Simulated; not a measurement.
# O6Cr2, LDA +U: a self-consistent calculation at fixed positions

Program: an electronic-structure code (development build), plane waves with its own PAW datasets. The cell is strained, with displaced atoms. It was generated, and needn't be a real material.

## Input

Lengths are in Å, energies in eV and positions fractional. Keys for the starting density, mixing and convergence are left out.

```yaml
crystal:
  lattice:
    - [2.48220453, 4.40571122, 0.05920347]
    - [2.43950498, -4.38181405, -0.00323707]
    - [-0.06711527, -0.04190675, -5.8258094]
  atoms:
    - { symbol: O, position: [0.14798142, 0.46835397, 0.74846552] }
    - { symbol: O, position: [0.43278708, 0.13861375, 0.2540849] }
    - { symbol: Cr, position: [0.8862441, 0.08903315, 0.7553739] }
    - { symbol: Cr, position: [0.0842983, 0.89759909, 0.24579634] }
    - { symbol: O, position: [0.87425872, 0.88862483, 0.98815518] }
    - { symbol: O, position: [0.88375117, 0.88110973, 0.50195137] }
    - { symbol: O, position: [0.6609776, 0.20257304, 0.74914538] }
    - { symbol: O, position: [0.20438492, 0.6511773, 0.25890619] }
kpoints:
  mp_grid: { grid: [4, 4, 3], shift: [0.0, 0.5, 0.0] }
magnetization:
  spin_polarized: true
scf:
  occupations: { method: methfessel_paxton, width: 0.0287 }
hamiltonian:
  pseudopotentials: { kind: paw }
  xc: lda
  hubbard:
    projectors: all-electron-ortho-atomic
    sites: [{ species: Cr, l: d, u_eff: 2.57 }]
    double_counting: amf
basis:
  ecutwfc: 420
```

## Result

- Free energy: -9971.4993 eV per cell, -1246.4374 eV per atom (its zero depends on the PAW datasets)
- Energy extrapolated to zero smearing: -9971.4993 eV per cell
- Valence electrons: 64
- k-points at the start of the run: 24
- Spin: collinear, with every site's spin moment under 0.01 μB

Electrons near each atom are the smooth valence density's integral over a sphere (radii in Å: O 0.95, Cr 1.40). The spheres may overlap, only waves up to 11 Å⁻¹ are summed, and the values aren't ionic charges.

| Atom | Electrons |
|---|---|
| O 1 | 5.53 |
| O 2 | 5.69 |
| Cr 3 | 16.72 |
| Cr 4 | 16.28 |
| O 5 | 5.74 |
| O 6 | 5.64 |
| O 7 | 5.73 |
| O 8 | 5.54 |

Long-wave Fourier components of the smooth valence density, as its integral over the cell times exp(-iG·r), in electrons:

| h k l | d, Å | Re | Im |
|---|---|---|---|
| 0 0 1 | 5.824 | 0.14 | 0.54 |
| 1 -1 0 | 4.393 | 4.32 | 0.90 |
| 1 0 0 | 4.311 | 22.4 | 1.91 |
| 0 1 0 | 4.276 | 22.4 | 1.93 |
| 1 -1 -1 | 3.531 | 25.5 | 1.97 |
| 1 0 -1 | 3.510 | 18.9 | -1.96 |
| 1 -1 1 | 3.484 | -24.3 | -0.74 |
| 0 1 -1 | 3.468 | -15.9 | 2.51 |
| 0 1 1 | 3.426 | 17.3 | -3.08 |
| 1 0 1 | 3.421 | -18.1 | 3.13 |
| 0 0 2 | 2.912 | -26.4 | 1.27 |
| 2 -1 0 | 2.527 | 5.02 | 13.1 |
| 1 -2 0 | 2.506 | 7.69 | -13.2 |
| 1 1 0 | 2.460 | 15.0 | 19.5 |

This state isn't known to be the ground state.
